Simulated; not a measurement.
# Ti3Se3, PBE: a self-consistent calculation at fixed positions

Program: an electronic-structure code (development build), plane waves with its own PAW datasets. The cell is a known structure type with other elements put in, then strained and with its atoms displaced. It was generated, and needn't be a real material.

## Input

Lengths are in Å, energies in eV and positions fractional. Keys for the starting density, mixing and convergence are left out.

```yaml
crystal:
  lattice:
    - [3.548635, -0.049549, 0.130702]
    - [-1.817229, 3.183118, 0.022137]
    - [-1.451316, 1.338263, 9.128223]
  atoms:
    - { symbol: Ti, position: [0.504613, 0.519353, 0.499345] }
    - { symbol: Ti, position: [0.348908, 0.597738, 0.138275] }
    - { symbol: Ti, position: [0.636768, 0.390837, 0.871282] }
    - { symbol: Se, position: [0.991752, 0.973984, 0.995132] }
    - { symbol: Se, position: [0.233579, 0.770052, 0.678789] }
    - { symbol: Se, position: [0.757891, 0.188095, 0.327666] }
kpoints:
  mp_grid: { grid: [6, 6, 2], shift: [0.0, 0.0, 0.0] }
magnetization:
  spin_polarized: false
scf:
  occupations: { method: gaussian, width: 0.0216 }
  lower_state_search: "off"
hamiltonian:
  pseudopotentials: { kind: paw }
  xc: pbe
basis:
  ecutwfc: 420
```

## Result

- Free energy: -23911.3698 eV per cell, -3985.2283 eV per atom (its zero depends on the PAW datasets)
- Energy extrapolated to zero smearing: -23911.3691 eV per cell
- Valence electrons: 84
- k-points at the start of the run: 40
- Spin: not polarised

Electrons near each atom are the smooth valence density's integral over a sphere (radii in Å: Ti 1.40, Se 1.40). The spheres may overlap, only waves up to 11 Å⁻¹ are summed, and the values aren't ionic charges.

| Atom | Electrons |
|---|---|
| Ti 1 | 10.94 |
| Ti 2 | 11.18 |
| Ti 3 | 11.33 |
| Se 4 | 15.78 |
| Se 5 | 15.25 |
| Se 6 | 15.31 |

Long-wave Fourier components of the smooth valence density, as its integral over the cell times exp(-iG·r), in electrons:

| h k l | d, Å | Re | Im |
|---|---|---|---|
| 0 0 1 | 9.134 | 5.27 | 0.25 |
| 0 0 2 | 4.567 | 4.94 | 1.66 |
| 0 1 1 | 3.113 | -4.54 | -1.19 |
| 0 1 0 | 3.112 | -2.83 | 3.07 |
| 1 -1 -1 | 3.095 | -4.49 | -2.96 |
| 1 -1 0 | 3.075 | -2.17 | 1.64 |
| 1 0 0 | 3.060 | -3.87 | 0.43 |
| 0 0 3 | 3.045 | 13.4 | 0.69 |
| 1 0 -1 | 2.918 | 0.47 | -0.75 |
| 1 0 1 | 2.885 | 21.6 | 0.61 |
| 1 -1 -2 | 2.806 | 20.4 | -3.31 |
| 0 1 2 | 2.804 | 25.7 | 4.07 |
| 0 1 -1 | 2.804 | 18.9 | 1.97 |
| 1 -1 1 | 2.762 | 28.5 | -3.60 |

This state isn't known to be the ground state.
